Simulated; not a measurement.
# ThAg2, a composed functional: a self-consistent calculation at fixed positions

Program: an electronic-structure code (development build), plane waves with its own PAW datasets. The cell is a known structure type with other elements put in, at an estimated volume. It was generated, and needn't be a real material.

## Input

Lengths are in Å, energies in eV and positions fractional. Keys for the starting density, mixing and convergence are left out.

```yaml
crystal:
  lattice:
    - [2.172399, 3.762703, 0.0]
    - [-2.172399, 3.762703, 0.0]
    - [0.0, 0.0, 4.21118]
  atoms:
    - { symbol: Th, position: [0.0, 0.0, 0.0] }
    - { symbol: Ag, position: [0.3333, 0.3334, 0.5] }
    - { symbol: Ag, position: [0.6666, 0.6667, 0.5] }
kpoints:
  mp_grid: { grid: [5, 5, 4], shift: [0.0, 0.0, 0.0] }
magnetization:
  spin_polarized: false
scf:
  occupations: { method: fermi_dirac }
  lower_state_search: "off"
hamiltonian:
  pseudopotentials: { kind: paw }
  xc: { exchange: { rpw86: 0.86, b88: 0.14 }, correlation: pbe }
basis:
  ecutwfc: 420
```

## Result

- Free energy: -28588.9924 eV per cell, -9529.6641 eV per atom (its zero depends on the PAW datasets)
- Energy extrapolated to zero smearing: -28588.9354 eV per cell
- Valence electrons: 50
- k-points at the start of the run: 27
- Spin: not polarised

Electrons near each atom are the smooth valence density's integral over a sphere (radii in Å: Th 1.40, Ag 1.40). The spheres may overlap, only waves up to 11 Å⁻¹ are summed, and the values aren't ionic charges.

| Atom | Electrons |
|---|---|
| Th 1 | 8.45 |
| Ag 2 | 18.42 |
| Ag 3 | 18.42 |

Long-wave Fourier components of the smooth valence density, as its integral over the cell times exp(-iG·r), in electrons:

| h k l | d, Å | Re | Im |
|---|---|---|---|
| 0 0 1 | 4.211 | -24.1 | 0.00 |
| 0 1 0 | 3.763 | -8.98 | 0.00 |
| 1 0 0 | 3.763 | -8.98 | 0.00 |
| 1 1 0 | 3.763 | -8.97 | 0.00 |
| 0 1 1 | 2.806 | 15.2 | 0.00 |
| 0 1 -1 | 2.806 | 15.2 | 0.00 |
| 1 0 1 | 2.806 | 15.2 | 0.00 |
| 1 0 -1 | 2.806 | 15.2 | 0.00 |
| 1 1 1 | 2.806 | 15.2 | 0.00 |
| 1 1 -1 | 2.806 | 15.2 | 0.00 |
| 1 -1 0 | 2.172 | 20.0 | 0.01 |
| 1 2 0 | 2.172 | 20.0 | -0.01 |
| 2 1 0 | 2.172 | 20.0 | 0.01 |
| 0 0 2 | 2.106 | 19.1 | 0.00 |

This state isn't known to be the ground state.
